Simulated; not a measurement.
# Cs3GaF6, r2SCAN: a self-consistent calculation at fixed positions

Program: an electronic-structure code (development build), plane waves with its own PAW datasets. The cell is a slab in vacuum. It was generated, and needn't be a real material.

## Input

Lengths are in Å, energies in eV and positions fractional. Keys for the starting density, mixing and convergence are left out.

```yaml
crystal:
  lattice:
    - [9.08781, 0.0, 0.0]
    - [0.010624, -6.77384, 0.0]
    - [0.0, 0.0, 16.446233]
  atoms:
    - { symbol: Cs, position: [0.175983, 0.097724, 0.166728] }
    - { symbol: Cs, position: [0.664661, 0.10321, 0.166368] }
    - { symbol: Cs, position: [0.404736, 0.603614, 0.169029] }
    - { symbol: Ga, position: [0.906409, 0.616237, 0.164563] }
    - { symbol: F, position: [0.913997, 0.832168, 0.077811] }
    - { symbol: F, position: [0.120169, 0.597576, 0.163692] }
    - { symbol: F, position: [0.421344, 0.874474, 0.037122] }
    - { symbol: F, position: [0.713095, 0.60662, 0.165134] }
    - { symbol: F, position: [0.398708, 0.29836, 0.044381] }
    - { symbol: F, position: [0.904926, 0.389083, 0.078503] }
kpoints:
  mp_grid: { grid: [2, 3, 1], shift: [0.0, 0.0, 0.0] }
magnetization:
  spin_polarized: false
scf:
  occupations: { method: fermi_dirac }
  lower_state_search: "off"
hamiltonian:
  pseudopotentials: { kind: paw }
  xc: r2scan
basis:
  ecutwfc: 500
```

## Result

- Free energy: -25709.9001 eV per cell, -2570.9900 eV per atom (its zero depends on the PAW datasets)
- Energy extrapolated to zero smearing: -25709.7921 eV per cell
- Valence electrons: 82
- k-points at the start of the run: 4
- Spin: not polarised

Electrons near each atom are the smooth valence density's integral over a sphere (radii in Å: Cs 1.40, Ga 1.40, F 0.96). The spheres may overlap, only waves up to 11 Å⁻¹ are summed, and the values aren't ionic charges.

| Atom | Electrons |
|---|---|
| Cs 1 | 6.65 |
| Cs 2 | 6.65 |
| Cs 3 | 6.69 |
| Ga 4 | 12.45 |
| F 5 | 6.65 |
| F 6 | 6.69 |
| F 7 | 6.57 |
| F 8 | 6.75 |
| F 9 | 6.58 |
| F 10 | 6.65 |

Long-wave Fourier components of the smooth valence density, as its integral over the cell times exp(-iG·r), in electrons:

| h k l | d, Å | Re | Im |
|---|---|---|---|
| 0 0 1 | 16.446 | 52.9 | -54.8 |
| 1 0 0 | 9.088 | 6.55 | 4.04 |
| 0 0 2 | 8.223 | -3.28 | -60.3 |
| 1 0 1 | 7.954 | 7.61 | -6.79 |
| 1 0 -1 | 7.954 | -2.67 | 9.80 |
| 0 1 0 | 6.774 | -13.1 | 11.9 |
| 0 1 1 | 6.263 | 4.30 | 18.3 |
| 0 1 -1 | 6.263 | -16.4 | -6.53 |
| 1 0 2 | 6.098 | -0.43 | -14.4 |
| 1 0 -2 | 6.098 | -13.1 | 5.97 |
| 0 0 3 | 5.482 | -31.8 | -23.2 |
| 1 1 0 | 5.435 | -15.3 | 1.93 |
| 1 -1 0 | 5.427 | -4.32 | -13.3 |
| 0 1 2 | 5.228 | 18.5 | 6.64 |

This state isn't known to be the ground state.
